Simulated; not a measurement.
# S4Tl2In2, r2SCAN: a self-consistent calculation at fixed positions

Program: an electronic-structure code (development build), plane waves with its own PAW datasets. The cell is strained, with displaced atoms. It was generated, and needn't be a real material.

## Input

Lengths are in Å, energies in eV and positions fractional. Keys for the starting density, mixing and convergence are left out.

```yaml
crystal:
  lattice:
    - [3.851816, -0.071468, 0.046612]
    - [-1.987801, 3.262321, -0.045061]
    - [0.181091, -0.097597, 14.800327]
  atoms:
    - { symbol: S, position: [0.301137, 0.664661, 0.590642] }
    - { symbol: S, position: [0.650319, 0.381156, 0.080351] }
    - { symbol: S, position: [0.305776, 0.652197, 0.910647] }
    - { symbol: S, position: [0.684801, 0.334067, 0.399684] }
    - { symbol: Tl, position: [0.355135, 0.695912, 0.247083] }
    - { symbol: Tl, position: [0.610068, 0.320678, 0.751447] }
    - { symbol: In, position: [0.988614, 0.97766, 0.997707] }
    - { symbol: In, position: [0.991703, 0.982921, 0.502579] }
kpoints:
  mp_grid: { grid: [6, 6, 2], shift: [0.5, 0.0, 0.0] }
magnetization:
  spin_polarized: false
scf:
  occupations: { method: fermi_dirac, width: 0.0174 }
  lower_state_search: "off"
hamiltonian:
  pseudopotentials: { kind: paw }
  xc: r2scan
basis:
  ecutwfc: 500
```

## Result

- Free energy: -37768.7998 eV per cell, -4721.1000 eV per atom (its zero depends on the PAW datasets)
- Energy extrapolated to zero smearing: -37768.7998 eV per cell
- Valence electrons: 76
- k-points at the start of the run: 36
- Spin: not polarised

Electrons near each atom are the smooth valence density's integral over a sphere (radii in Å: S 1.32, Tl 1.40, In 1.40). The spheres may overlap, only waves up to 11 Å⁻¹ are summed, and the values aren't ionic charges.

| Atom | Electrons |
|---|---|
| S 1 | 5.42 |
| S 2 | 5.52 |
| S 3 | 5.45 |
| S 4 | 5.35 |
| Tl 5 | 11.17 |
| Tl 6 | 11.17 |
| In 7 | 11.66 |
| In 8 | 11.44 |

Long-wave Fourier components of the smooth valence density, as the integral over the cell of the density times exp(-iG·r), in electrons:

| h k l | d, Å | Re | Im |
|---|---|---|---|
| 0 0 1 | 14.796 | 0.77 | 0.37 |
| 0 0 2 | 7.398 | 9.25 | 0.30 |
| 0 0 3 | 4.932 | 0.96 | 1.05 |
| 0 0 4 | 3.699 | 25.1 | -0.79 |
| 1 -1 0 | 3.361 | 4.14 | -2.70 |
| 1 -1 1 | 3.297 | 9.45 | 1.14 |
| 1 -1 -1 | 3.258 | -6.84 | -2.22 |
| 1 0 0 | 3.252 | 0.58 | -0.64 |
| 0 1 0 | 3.225 | 3.05 | 2.68 |
| 1 0 1 | 3.185 | -5.58 | -0.40 |
| 1 0 -1 | 3.167 | 3.99 | 0.45 |
| 0 1 -1 | 3.159 | -9.37 | 0.77 |
| 0 1 1 | 3.143 | 7.38 | 0.28 |
| 1 -1 2 | 3.092 | 18.9 | -1.33 |

This state isn't known to be the ground state.
